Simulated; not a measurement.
# Y4F4S4Sc, r2SCAN: a self-consistent calculation at fixed positions

Program: an electronic-structure code (development build), plane waves with its own PAW datasets. The cell is a crystal's, with a point defect. It was generated, and needn't be a real material.

## Input

Lengths are in Å, energies in eV and positions fractional. Keys for the starting density, mixing and convergence are left out.

```yaml
crystal:
  lattice:
    - [4.378859, -0.004009, 0.038129]
    - [-2.192901, 3.728091, -0.06347]
    - [0.156692, -0.21072, 17.339729]
  atoms:
    - { symbol: "Y", position: [0.029535, 0.021474, 0.990899] }
    - { symbol: "Y", position: [0.955719, 0.993501, 0.500784] }
    - { symbol: F, position: [0.978384, 0.981505, 0.243475] }
    - { symbol: F, position: [0.979079, 0.985795, 0.754291] }
    - { symbol: "Y", position: [0.353075, 0.67981, 0.255549] }
    - { symbol: "Y", position: [0.693713, 0.333262, 0.752201] }
    - { symbol: F, position: [0.266332, 0.615298, 0.75363] }
    - { symbol: F, position: [0.622192, 0.269095, 0.251996] }
    - { symbol: S, position: [0.352679, 0.632637, 0.089898] }
    - { symbol: S, position: [0.666815, 0.320159, 0.580618] }
    - { symbol: S, position: [0.295185, 0.626336, 0.427372] }
    - { symbol: S, position: [0.671813, 0.328959, 0.9119] }
    - { symbol: Sc, position: [0.344872, 0.68447, 0.88607] }
kpoints:
  mp_grid: { grid: [5, 5, 1], shift: [0.5, 0.5, 0.0] }
magnetization:
  spin_polarized: false
scf:
  occupations: { method: fermi_dirac }
  lower_state_search: "off"
hamiltonian:
  pseudopotentials: { kind: paw }
  xc: r2scan
basis:
  ecutwfc: 500
```

## Result

- Free energy: -24465.5605 eV per cell, -1881.9662 eV per atom (its zero depends on the PAW datasets)
- Energy extrapolated to zero smearing: -24465.4850 eV per cell
- Valence electrons: 107
- k-points at the start of the run: 13
- Spin: not polarised

Electrons near each atom are the smooth valence density's integral over a sphere (radii in Å: Y 1.40, F 0.96, S 1.32, Sc 1.40). The spheres may overlap, only waves up to 11 Å⁻¹ are summed, and the values aren't ionic charges.

| Atom | Electrons |
|---|---|
| Y 1 | 8.86 |
| Y 2 | 8.68 |
| F 3 | 6.72 |
| F 4 | 6.73 |
| Y 5 | 8.54 |
| Y 6 | 8.74 |
| F 7 | 6.76 |
| F 8 | 6.73 |
| S 9 | 5.26 |
| S 10 | 5.36 |
| S 11 | 5.38 |
| S 12 | 5.61 |
| Sc 13 | 9.82 |

Long-wave Fourier components of the smooth valence density, as its integral over the cell times exp(-iG·r), in electrons:

| h k l | d, Å | Re | Im |
|---|---|---|---|
| 0 0 1 | 17.334 | 7.99 | 7.88 |
| 0 0 2 | 8.667 | -14.7 | 11.7 |
| 0 0 3 | 5.778 | -8.43 | 9.30 |
| 0 0 4 | 4.333 | 37.4 | 2.23 |
| 1 -1 0 | 3.777 | 0.00 | 9.40 |
| 1 0 0 | 3.772 | 2.59 | -4.89 |
| 0 1 0 | 3.725 | 2.48 | 4.36 |
| 1 -1 1 | 3.712 | 1.75 | -1.08 |
| 1 0 1 | 3.688 | -5.97 | -3.90 |
| 1 0 -1 | 3.684 | -0.20 | -9.74 |
| 1 -1 -1 | 3.670 | -3.83 | 7.10 |
| 0 1 -1 | 3.660 | -4.24 | 9.07 |
| 0 1 1 | 3.624 | 0.88 | -0.97 |
| 1 -1 2 | 3.498 | 4.60 | -3.06 |

This state isn't known to be the ground state.
